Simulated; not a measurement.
# Si4Li4Ga4, PBE: a self-consistent calculation at fixed positions

Program: an electronic-structure code (development build), plane waves with its own PAW datasets. The cell is disordered. It was generated, and needn't be a real material.

## Input

Lengths are in Å, energies in eV and positions fractional. Keys for the starting density, mixing and convergence are left out.

```yaml
crystal:
  lattice:
    - [7.104294, -0.182085, 0.172742]
    - [0.218859, 6.043741, 0.56931]
    - [0.761835, -1.597478, 5.475368]
  atoms:
    - { symbol: Si, position: [0.042656, 0.941191, 0.560133] }
    - { symbol: Si, position: [0.608291, 0.441268, 0.609041] }
    - { symbol: Si, position: [0.728088, 0.790149, 0.431533] }
    - { symbol: Si, position: [0.973112, 0.3901, 0.577716] }
    - { symbol: Li, position: [0.042248, 0.54703, 0.156044] }
    - { symbol: Li, position: [0.40265, 0.262359, 0.964591] }
    - { symbol: Li, position: [0.264846, 0.667652, 0.741292] }
    - { symbol: Li, position: [0.406628, 0.706213, 0.234786] }
    - { symbol: Ga, position: [0.324374, 0.208999, 0.446236] }
    - { symbol: Ga, position: [0.68982, 0.135371, 0.202656] }
    - { symbol: Ga, position: [0.072417, 0.029978, 0.069478] }
    - { symbol: Ga, position: [0.786387, 0.726242, 0.907107] }
kpoints:
  mp_grid: { grid: [3, 3, 3], shift: [0.0, 0.0, 0.0] }
magnetization:
  spin_polarized: false
scf:
  occupations: { method: fermi_dirac }
  lower_state_search: "off"
hamiltonian:
  pseudopotentials: { kind: paw }
  xc: pbe
basis:
  ecutwfc: 420
```

## Result

- Free energy: -18492.5203 eV per cell, -1541.0434 eV per atom (its zero depends on the PAW datasets)
- Energy extrapolated to zero smearing: -18492.4498 eV per cell
- Valence electrons: 80
- k-points at the start of the run: 14
- Spin: not polarised

Electrons near each atom are the smooth valence density's integral over a sphere (radii in Å: Si 1.40, Li 1.40, Ga 1.40). The spheres may overlap, only waves up to 11 Å⁻¹ are summed, and the values aren't ionic charges.

| Atom | Electrons |
|---|---|
| Si 1 | 3.04 |
| Si 2 | 3.17 |
| Si 3 | 3.04 |
| Si 4 | 3.04 |
| Li 5 | 2.64 |
| Li 6 | 2.57 |
| Li 7 | 2.60 |
| Li 8 | 2.47 |
| Ga 9 | 11.91 |
| Ga 10 | 11.88 |
| Ga 11 | 11.79 |
| Ga 12 | 11.88 |

Long-wave Fourier components of the smooth valence density, as the integral over the cell of the density times exp(-iG·r), in electrons:

| h k l | d, Å | Re | Im |
|---|---|---|---|
| 1 0 0 | 7.008 | 4.94 | 5.45 |
| 0 1 0 | 5.967 | 14.3 | -6.91 |
| 0 0 1 | 5.578 | 6.63 | -11.9 |
| 1 0 1 | 4.771 | 10.7 | 15.2 |
| 1 1 0 | 4.644 | -6.44 | 6.99 |
| 0 1 -1 | 4.518 | 22.1 | 25.5 |
| 1 -1 0 | 4.448 | 18.0 | -10.1 |
| 1 0 -1 | 4.046 | 11.5 | 9.12 |
| 1 -1 1 | 3.988 | 9.14 | 9.61 |
| 0 1 1 | 3.741 | -7.68 | -0.98 |
| 1 1 -1 | 3.631 | 1.77 | 5.65 |
| 1 1 1 | 3.510 | 12.5 | -7.44 |
| 2 0 0 | 3.504 | -12.9 | -1.52 |
| 2 0 1 | 3.220 | -6.18 | -10.3 |

This state isn't known to be the ground state.
